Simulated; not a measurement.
# Ce3GaBr3, LDA with spin-orbit coupling: a self-consistent calculation at fixed positions

Program: an electronic-structure code (development build), plane waves with its own PAW datasets. The cell is strained, with displaced atoms. It was generated, and needn't be a real material.

## Input

Lengths are in Å, energies in eV and positions fractional. Keys for the starting density, mixing and convergence are left out.

```yaml
crystal:
  lattice:
    - [5.851629, -0.049219, 0.102169]
    - [-0.049219, 5.985191, -0.102411]
    - [0.102169, -0.102411, 5.948823]
  atoms:
    - { symbol: Ce, position: [0.480482, 0.498755, 0.988815] }
    - { symbol: Ce, position: [0.986736, 0.448944, 0.500898] }
    - { symbol: Ce, position: [0.479492, 0.006036, 0.492382] }
    - { symbol: Ga, position: [0.491814, 0.493102, 0.521102] }
    - { symbol: Br, position: [0.513836, 0.025468, 0.011209] }
    - { symbol: Br, position: [0.994231, 0.537019, 0.010757] }
    - { symbol: Br, position: [0.008891, 0.974404, 0.528388] }
kpoints:
  mp_grid: { grid: [3, 3, 3], shift: [0.0, 0.5, 0.0] }
magnetization:
  noncollinear: true
  spin_orbit: true
scf:
  occupations: { method: fermi_dirac }
hamiltonian:
  pseudopotentials: { kind: paw_fr }
  xc: lda
basis:
  ecutwfc: 420
```

## Result

- Free energy: -31007.3065 eV per cell, -4429.6152 eV per atom (its zero depends on the PAW datasets)
- Energy extrapolated to zero smearing: -31006.9111 eV per cell
- Valence electrons: 70
- k-points at the start of the run: 14
- Spin: spinor wavefunctions, with every site's spin moment under 0.01 μB

Electrons near each atom are the smooth valence density's integral over a sphere (radii in Å: Ce 1.40, Ga 1.40, Br 1.40). The spheres may overlap, only waves up to 11 Å⁻¹ are summed, and the values aren't ionic charges.

| Atom | Electrons |
|---|---|
| Ce 1 | 9.39 |
| Ce 2 | 9.36 |
| Ce 3 | 9.39 |
| Ga 4 | 12.26 |
| Br 5 | 6.15 |
| Br 6 | 6.16 |
| Br 7 | 6.18 |

Long-wave Fourier components of the smooth valence density, as its integral over the cell times exp(-iG·r), in electrons:

| h k l | d, Å | Re | Im |
|---|---|---|---|
| 0 1 0 | 5.982 | -15.0 | -2.56 |
| 0 0 1 | 5.944 | -15.3 | 2.06 |
| 1 0 0 | 5.848 | -15.2 | -1.78 |
| 0 1 -1 | 4.290 | -1.04 | 4.16 |
| 1 0 1 | 4.242 | -0.56 | 0.10 |
| 1 -1 0 | 4.215 | -0.35 | -1.13 |
| 1 1 0 | 4.149 | 0.11 | 0.99 |
| 0 1 1 | 4.147 | -0.84 | 1.00 |
| 1 0 -1 | 4.099 | -0.62 | 1.55 |
| 1 -1 1 | 3.520 | -3.47 | 2.84 |
| 1 1 1 | 3.404 | -3.83 | 6.74 |
| 1 1 -1 | 3.401 | -3.57 | 0.69 |
| 1 -1 -1 | 3.362 | -3.44 | -3.23 |
| 0 2 0 | 2.991 | 29.7 | 2.05 |

A later search on this cell and these settings reached a state 12 meV per atom lower, so the state above isn't the ground state. An open f shell has many self-consistent states, and a run often ends in a higher one.
